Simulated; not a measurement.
# V, PBE: a self-consistent calculation at fixed positions

Program: an electronic-structure code (development build), plane waves with its own PAW datasets. The cell matches entry 4001362 of the Crystallography Open Database, at 0.995 times its volume per atom.

## Input

Lengths are in Å, energies in eV and positions fractional. Keys for the starting density, mixing and convergence are left out.

```yaml
crystal:
  lattice:
    - [-1.511584, 1.511584, 1.511584]
    - [1.511584, -1.511584, 1.511584]
    - [1.511584, 1.511584, -1.511584]
  atoms:
    - { symbol: V, position: [0.0, 0.0, 0.0] }
kpoints:
  mp_grid: { grid: [8, 8, 8], shift: [0.0, 0.0, 0.0] }
magnetization:
  spin_polarized: false
scf:
  occupations: { method: fermi_dirac, width: 0.091 }
  lower_state_search: "off"
hamiltonian:
  pseudopotentials: { kind: paw }
  xc: pbe
basis:
  ecutwfc: 420
```

## Result

- Free energy: -2912.4403 eV per cell, -2912.4403 eV per atom (its zero depends on the PAW datasets)
- Energy extrapolated to zero smearing: -2912.4176 eV per cell
- Valence electrons: 13
- k-points at the start of the run: 29
- Spin: not polarised

Electrons near each atom are the smooth valence density's integral over a sphere (radii in Å: V 1.40). The spheres may overlap, only waves up to 11 Å⁻¹ are summed, and the values aren't ionic charges.

| Atom | Electrons |
|---|---|
| V 1 | 12.45 |

Long-wave Fourier components of the smooth valence density, as its integral over the cell times exp(-iG·r), in electrons:

| h k l | d, Å | Re | Im |
|---|---|---|---|
| 0 0 1 | 2.138 | 6.10 | 0.00 |
| 0 1 0 | 2.138 | 6.10 | 0.00 |
| 0 1 -1 | 2.138 | 6.10 | 0.00 |
| 1 0 0 | 2.138 | 6.10 | 0.00 |
| 1 0 -1 | 2.138 | 6.10 | 0.00 |
| 1 -1 0 | 2.138 | 6.10 | 0.00 |
| 1 1 -1 | 1.512 | 3.79 | 0.00 |
| 1 -1 1 | 1.512 | 3.79 | 0.00 |
| 1 -1 -1 | 1.512 | 3.79 | 0.00 |
| 0 1 1 | 1.234 | 2.44 | 0.00 |
| 0 1 -2 | 1.234 | 2.44 | 0.00 |
| 0 2 -1 | 1.234 | 2.44 | 0.00 |
| 1 0 1 | 1.234 | 2.44 | 0.00 |
| 1 0 -2 | 1.234 | 2.44 | 0.00 |

This state isn't known to be the ground state.
